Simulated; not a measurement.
# MoGeS4Li2, BLYP with spin-orbit coupling: a self-consistent calculation at fixed positions

Program: an electronic-structure code (development build), plane waves with its own PAW datasets. The cell is a known structure type with other elements put in, then strained and with its atoms displaced. It was generated, and needn't be a real material.

## Input

Lengths are in Å, energies in eV and positions fractional. Keys for the starting density, mixing and convergence are left out.

```yaml
crystal:
  lattice:
    - [-3.112817, 3.073565, 3.637928]
    - [3.148743, -3.126608, 3.713588]
    - [3.096173, 3.109965, -3.683036]
  atoms:
    - { symbol: Mo, position: [0.00692, 0.009263, 0.98518], spin: 2, spin_axis: [-0.54711, 0.54021, 0.63941] }
    - { symbol: Ge, position: [0.504964, 0.507102, 0.00905] }
    - { symbol: S, position: [0.451132, 0.458289, 0.605722] }
    - { symbol: S, position: [0.530521, 0.174147, 0.018922] }
    - { symbol: S, position: [0.861574, 0.860341, 0.387931] }
    - { symbol: S, position: [0.129754, 0.555298, 0.998554] }
    - { symbol: Li, position: [0.745158, 0.253663, 0.487245] }
    - { symbol: Li, position: [0.248665, 0.739507, 0.503337] }
kpoints:
  mp_grid: { grid: [4, 4, 4], shift: [0.0, 0.0, 0.0] }
magnetization:
  noncollinear: true
  spin_orbit: true
scf:
  occupations: { method: fermi_dirac, width: 0.0643 }
hamiltonian:
  pseudopotentials: { kind: paw_fr }
  xc: blyp
basis:
  ecutwfc: 420
```

## Result

- Free energy: -13313.9876 eV per cell, -1664.2484 eV per atom (its zero depends on the PAW datasets)
- Energy extrapolated to zero smearing: -13313.9778 eV per cell
- Valence electrons: 58
- k-points at the start of the run: 64
- Spin: spinor wavefunctions
- Total spin moment of the cell: about (0.0, 0.2, 4.0) μB

Electrons near each atom are the smooth valence density's integral over a sphere (radii in Å: Mo 1.40, Ge 1.40, S 1.32, Li 1.40). The spheres may overlap, only waves up to 11 Å⁻¹ are summed, and the values aren't ionic charges. The spin moments are the program's own, under a smooth weight round each atom that overlaps its neighbours', so an atom can show some of a neighbour's spin and they needn't add up to the total.

| Atom | Electrons | Spin moment (x, y, z), μB |
|---|---|---|
| Mo 1 | 12.14 | 0.03, 0.15, 2.55 |
| Ge 2 | 14.15 | 0.00, 0.00, 0.03 |
| S 3 | 5.57 | 0.00, 0.00, 0.05 |
| S 4 | 5.69 | 0.00, 0.00, 0.04 |
| S 5 | 5.60 | 0.00, 0.00, 0.05 |
| S 6 | 5.48 | 0.00, 0.00, 0.04 |
| Li 7 | 3.16 | 0.00, 0.00, 0.01 |
| Li 8 | 3.08 | 0.00, 0.00, 0.01 |

Long-wave Fourier components of the smooth valence density, as its integral over the cell times exp(-iG·r), in electrons:

| h k l | d, Å | Re | Im |
|---|---|---|---|
| 0 1 0 | 4.782 | -4.77 | -0.27 |
| 0 1 -1 | 4.766 | -3.99 | -1.09 |
| 1 0 -1 | 4.737 | -4.48 | -1.77 |
| 1 0 0 | 4.698 | -3.67 | -0.44 |
| 1 -1 0 | 4.405 | 19.2 | -0.93 |
| 0 0 1 | 4.382 | 18.8 | -0.41 |
| 1 1 -1 | 3.675 | 9.69 | -1.91 |
| 1 -1 -1 | 3.122 | 13.2 | -1.21 |
| 1 -1 1 | 3.091 | 12.4 | -0.38 |
| 0 2 -1 | 2.846 | 18.7 | -9.96 |
| 1 1 -2 | 2.821 | 19.2 | 5.66 |
| 1 1 0 | 2.811 | 20.1 | 6.89 |
| 2 0 -1 | 2.799 | 20.3 | -8.67 |
| 1 -2 0 | 2.624 | 0.40 | -3.47 |

This state isn't known to be the ground state.
